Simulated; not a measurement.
# OC3GeH10, PBE: a self-consistent calculation at fixed positions

Program: an electronic-structure code (development build), plane waves with its own PAW datasets. The system is an isolated atom, molecule or cluster in a periodic box.

## Input

Lengths are in Å, energies in eV and positions fractional. Keys for the starting density, mixing and convergence are left out.

```yaml
crystal:
  lattice:
    - [15.993556, 0.0, 0.0]
    - [0.0, 14.847863, 0.0]
    - [0.0, 0.0, 17.292545]
  atoms:
    - { symbol: O, position: [0.616077187, 0.476520254, 0.51023144] }
    - { symbol: C, position: [0.535207009, 0.495104404, 0.543317321] }
    - { symbol: C, position: [0.550085224, 0.555359609, 0.615024387] }
    - { symbol: C, position: [0.479709819, 0.542859129, 0.490031699] }
    - { symbol: Ge, position: [0.441735043, 0.459188001, 0.411054901] }
    - { symbol: H, position: [0.634362345, 0.534736732, 0.491654025] }
    - { symbol: H, position: [0.509068073, 0.435193705, 0.5618434] }
    - { symbol: H, position: [0.572973844, 0.513022266, 0.661828484] }
    - { symbol: H, position: [0.592983192, 0.606148966, 0.599305095] }
    - { symbol: H, position: [0.49142408, 0.585781155, 0.635435819] }
    - { symbol: H, position: [0.510336171, 0.599695875, 0.462502434] }
    - { symbol: H, position: [0.427529299, 0.568128705, 0.522512783] }
    - { symbol: H, position: [0.506283181, 0.393851034, 0.391677775] }
    - { symbol: H, position: [0.412627871, 0.509048103, 0.338171516] }
    - { symbol: H, position: [0.365637655, 0.40786596, 0.440244712] }
kpoints:
  mp_grid: { grid: [1, 1, 1], shift: [0.0, 0.0, 0.0] }
magnetization:
  spin_polarized: false
scf:
  occupations: { method: fermi_dirac, width: 0.066 }
  lower_state_search: "off"
hamiltonian:
  pseudopotentials: { kind: paw }
  xc: pbe
basis:
  ecutwfc: 420
```

## Result

- Free energy: -5773.7913 eV per cell, -384.9194 eV per atom (its zero depends on the PAW datasets)
- Energy extrapolated to zero smearing: -5773.7913 eV per cell
- Valence electrons: 42
- k-points at the start of the run: 1
- Spin: not polarised

Electrons near each atom are the smooth valence density's integral over a sphere (radii in Å: O 0.95, C 1.06, Ge 1.40, H 0.66). The spheres may overlap, only waves up to 11 Å⁻¹ are summed, and the values aren't ionic charges.

| Atom | Electrons |
|---|---|
| O 1 | 5.95 |
| C 2 | 4.91 |
| C 3 | 4.66 |
| C 4 | 4.63 |
| Ge 5 | 13.75 |
| H 6 | 1.06 |
| H 7 | 0.97 |
| H 8 | 0.88 |
| H 9 | 0.92 |
| H 10 | 0.87 |
| H 11 | 0.88 |
| H 12 | 0.90 |
| H 13 | 0.74 |
| H 14 | 0.69 |
| H 15 | 0.70 |

Long-wave Fourier components of the smooth valence density, as its integral over the cell times exp(-iG·r), in electrons:

| h k l | d, Å | Re | Im |
|---|---|---|---|
| 0 0 1 | 17.293 | -36.3 | -3.00 |
| 1 0 0 | 15.994 | -37.4 | 0.76 |
| 0 1 0 | 14.848 | -39.2 | -1.33 |
| 1 0 1 | 11.742 | 27.0 | 1.50 |
| 1 0 -1 | 11.742 | 37.3 | -3.83 |
| 0 1 1 | 11.265 | 30.3 | 4.19 |
| 0 1 -1 | 11.265 | 37.6 | -1.60 |
| 1 1 0 | 10.882 | 33.4 | 0.09 |
| 1 -1 0 | 10.882 | 36.4 | -1.76 |
| 1 1 1 | 9.210 | -20.8 | -1.89 |
| 1 1 -1 | 9.210 | -37.1 | 2.56 |
| 1 -1 1 | 9.210 | -29.7 | -0.80 |
| 1 -1 -1 | 9.210 | -32.7 | 5.06 |
| 0 0 2 | 8.646 | 22.5 | 5.35 |

This state isn't known to be the ground state.
